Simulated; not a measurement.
# Pb2SrAl2, PBE: a self-consistent calculation at fixed positions

Program: an electronic-structure code (development build), plane waves with its own PAW datasets. The cell is strained, with displaced atoms. It was generated, and needn't be a real material.

## Input

Lengths are in Å, energies in eV and positions fractional. Keys for the starting density, mixing and convergence are left out.

```yaml
crystal:
  lattice:
    - [-0.002236, 4.402216, 0.026456]
    - [4.525723, -0.002236, 0.030078]
    - [2.224011, 2.166801, -5.41686]
  atoms:
    - { symbol: Pb, position: [0.380147, 0.371399, 0.246217] }
    - { symbol: Pb, position: [0.615763, 0.629041, 0.74924] }
    - { symbol: Sr, position: [0.002927, 0.997592, 0.996134] }
    - { symbol: Al, position: [0.757095, 0.245728, 0.506593] }
    - { symbol: Al, position: [0.258644, 0.75176, 0.499147] }
kpoints:
  mp_grid: { grid: [5, 4, 4], shift: [0.5, 0.5, 0.5] }
magnetization:
  spin_polarized: false
scf:
  occupations: { method: fermi_dirac }
  lower_state_search: "off"
hamiltonian:
  pseudopotentials: { kind: paw }
  xc: pbe
basis:
  ecutwfc: 420
```

## Result

- Free energy: -28429.9869 eV per cell, -5685.9974 eV per atom (its zero depends on the PAW datasets)
- Energy extrapolated to zero smearing: -28429.9612 eV per cell
- Valence electrons: 44
- k-points at the start of the run: 40
- Spin: not polarised

Electrons near each atom are the smooth valence density's integral over a sphere (radii in Å: Pb 1.40, Sr 1.40, Al 1.40). The spheres may overlap, only waves up to 11 Å⁻¹ are summed, and the values aren't ionic charges.

| Atom | Electrons |
|---|---|
| Pb 1 | 12.49 |
| Pb 2 | 12.52 |
| Sr 3 | 8.12 |
| Al 4 | 2.31 |
| Al 5 | 2.33 |

Long-wave Fourier components of the smooth valence density, as its integral over the cell times exp(-iG·r), in electrons:

| h k l | d, Å | Re | Im |
|---|---|---|---|
| 0 0 1 | 5.444 | 3.99 | 0.25 |
| 0 1 0 | 4.199 | -7.22 | 0.12 |
| 0 1 1 | 4.159 | -8.06 | 0.07 |
| 1 0 0 | 4.098 | -8.17 | -0.30 |
| 1 0 1 | 4.064 | -7.06 | -0.32 |
| 1 -1 0 | 3.157 | 19.4 | 0.14 |
| 1 1 1 | 3.154 | 19.4 | 0.59 |
| 0 1 -1 | 2.850 | 14.4 | -0.20 |
| 1 0 -1 | 2.817 | 13.6 | -0.19 |
| 0 1 2 | 2.813 | 13.6 | 0.53 |
| 1 0 2 | 2.784 | 14.2 | 0.54 |
| 1 1 0 | 2.751 | 5.01 | -0.04 |
| 1 -1 1 | 2.732 | 3.85 | -0.11 |
| 1 -1 -1 | 2.730 | 5.70 | -0.26 |

This state isn't known to be the ground state.
